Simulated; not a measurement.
# Cs2I2Zn2Br6, r2SCAN: a self-consistent calculation at fixed positions

Program: an electronic-structure code (development build), plane waves with its own PAW datasets. The cell is a slab in vacuum. It was generated, and needn't be a real material.

## Input

Lengths are in Å, energies in eV and positions fractional. Keys for the starting density, mixing and convergence are left out.

```yaml
crystal:
  lattice:
    - [15.247375, 0.0, 0.0]
    - [0.701074, -4.607659, 0.0]
    - [0.0, 0.0, 23.44575944]
  atoms:
    - { symbol: Cs, position: [0.585641, 0.554714, 0.50164109] }
    - { symbol: Cs, position: [0.241246, 0.23545, 0.36253891] }
    - { symbol: I, position: [0.902715, 0.917135, 0.43189982] }
    - { symbol: I, position: [0.247193, 0.743787, 0.58183717] }
    - { symbol: Zn, position: [0.438321, 0.14847, 0.63039245] }
    - { symbol: Zn, position: [0.054167, 0.320138, 0.52777884] }
    - { symbol: Br, position: [0.619433, 0.048082, 0.63746109] }
    - { symbol: Br, position: [0.124479, 0.30089, 0.63462267] }
    - { symbol: Br, position: [0.86512, 0.438699, 0.52704092] }
    - { symbol: Br, position: [0.369987, 0.166758, 0.52143601] }
    - { symbol: Br, position: [0.707615, 0.011671, 0.38978995] }
    - { symbol: Br, position: [0.118736, 0.788472, 0.46755574] }
kpoints:
  mp_grid: { grid: [2, 4, 1], shift: [0.0, 0.5, 0.0] }
magnetization:
  spin_polarized: false
scf:
  occupations: { method: gaussian, width: 0.0185 }
  lower_state_search: "off"
hamiltonian:
  pseudopotentials: { kind: paw }
  xc: r2scan
efield:
  axis: 3
  dipole_correction: true
basis:
  ecutwfc: 500
```

## Result

- Free energy: -49839.8012 eV per cell, -4153.3168 eV per atom (its zero depends on the PAW datasets)
- Energy extrapolated to zero smearing: -49839.7975 eV per cell
- Valence electrons: 118
- k-points at the start of the run: 4
- Spin: not polarised

Electrons near each atom are the smooth valence density's integral over a sphere (radii in Å: Cs 1.40, I 1.40, Zn 1.40, Br 1.40). The spheres may overlap, only waves up to 11 Å⁻¹ are summed, and the values aren't ionic charges.

| Atom | Electrons |
|---|---|
| Cs 1 | 6.66 |
| Cs 2 | 6.66 |
| I 3 | 14.92 |
| I 4 | 14.96 |
| Zn 5 | 10.67 |
| Zn 6 | 10.61 |
| Br 7 | 5.96 |
| Br 8 | 5.93 |
| Br 9 | 5.95 |
| Br 10 | 6.02 |
| Br 11 | 5.95 |
| Br 12 | 6.00 |

Long-wave Fourier components of the smooth valence density, as its integral over the cell times exp(-iG·r), in electrons:

| h k l | d, Å | Re | Im |
|---|---|---|---|
| 0 0 1 | 23.446 | -99.2 | 12.4 |
| 1 0 0 | 15.074 | 10.3 | -17.0 |
| 1 0 1 | 12.679 | 0.58 | 1.23 |
| 1 0 -1 | 12.679 | -25.5 | 24.7 |
| 0 0 2 | 11.723 | 54.5 | -17.3 |
| 1 0 2 | 9.254 | -6.31 | 13.5 |
| 1 0 -2 | 9.254 | 39.5 | -20.8 |
| 0 0 3 | 7.815 | -9.72 | 12.7 |
| 2 0 0 | 7.537 | -2.96 | -1.55 |
| 2 0 1 | 7.175 | 5.90 | 5.95 |
| 2 0 -1 | 7.175 | -4.94 | -6.39 |
| 1 0 3 | 6.938 | 8.73 | -19.0 |
| 1 0 -3 | 6.938 | -44.8 | 9.27 |
| 2 0 2 | 6.340 | -2.52 | -1.92 |

This state isn't known to be the ground state.
